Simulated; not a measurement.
# I6PdRb2, PBE: a self-consistent calculation at fixed positions

Program: an electronic-structure code (development build), plane waves with its own PAW datasets. The cell matches entry 1526585 of the Crystallography Open Database, at 0.998 times its volume per atom.

## Input

Lengths are in Å, energies in eV and positions fractional. Keys for the starting density, mixing and convergence are left out.

```yaml
crystal:
  lattice:
    - [0.0, 5.589607, 5.589607]
    - [5.589607, 0.0, 5.589607]
    - [5.589607, 5.589607, 0.0]
  atoms:
    - { symbol: I, position: [0.762, 0.238, 0.238] }
    - { symbol: I, position: [0.238, 0.762, 0.238] }
    - { symbol: I, position: [0.238, 0.762, 0.762] }
    - { symbol: I, position: [0.762, 0.238, 0.762] }
    - { symbol: I, position: [0.238, 0.238, 0.762] }
    - { symbol: I, position: [0.762, 0.762, 0.238] }
    - { symbol: Pd, position: [0.0, 0.0, 0.0] }
    - { symbol: Rb, position: [0.25, 0.25, 0.25] }
    - { symbol: Rb, position: [0.75, 0.75, 0.75] }
kpoints:
  mp_grid: { grid: [3, 3, 3], shift: [0.0, 0.0, 0.0] }
magnetization:
  spin_polarized: false
scf:
  occupations: { method: fermi_dirac }
  lower_state_search: "off"
hamiltonian:
  pseudopotentials: { kind: paw }
  xc: pbe
basis:
  ecutwfc: 420
```

## Result

- Free energy: -58591.7013 eV per cell, -6510.1890 eV per atom (its zero depends on the PAW datasets)
- Energy extrapolated to zero smearing: -58591.6631 eV per cell
- Valence electrons: 138
- k-points at the start of the run: 4
- Spin: not polarised

Electrons near each atom are the smooth valence density's integral over a sphere (radii in Å: I 1.40, Pd 1.40, Rb 1.40). The spheres may overlap, only waves up to 11 Å⁻¹ are summed, and the values aren't ionic charges.

| Atom | Electrons |
|---|---|
| I 1 | 15.09 |
| I 2 | 15.09 |
| I 3 | 15.09 |
| I 4 | 15.09 |
| I 5 | 15.09 |
| I 6 | 15.09 |
| Pd 7 | 17.36 |
| Rb 8 | 7.44 |
| Rb 9 | 7.44 |

Long-wave Fourier components of the smooth valence density, as its integral over the cell times exp(-iG·r), in electrons:

| h k l | d, Å | Re | Im |
|---|---|---|---|
| 0 0 1 | 6.454 | 22.9 | 0.00 |
| 0 1 0 | 6.454 | 22.9 | 0.00 |
| 1 0 0 | 6.454 | 22.9 | 0.00 |
| 1 1 1 | 6.454 | 22.9 | 0.00 |
| 0 1 1 | 5.590 | 30.9 | 0.00 |
| 1 0 1 | 5.590 | 30.9 | 0.00 |
| 1 1 0 | 5.590 | 30.9 | 0.00 |
| 0 1 -1 | 3.952 | 0.41 | 0.00 |
| 1 0 -1 | 3.952 | 0.41 | 0.00 |
| 1 1 2 | 3.952 | 0.41 | 0.00 |
| 1 2 1 | 3.952 | 0.41 | 0.00 |
| 1 -1 0 | 3.952 | 0.41 | 0.00 |
| 2 1 1 | 3.952 | 0.41 | 0.00 |
| 0 1 2 | 3.371 | 10.9 | 0.00 |

This state isn't known to be the ground state.
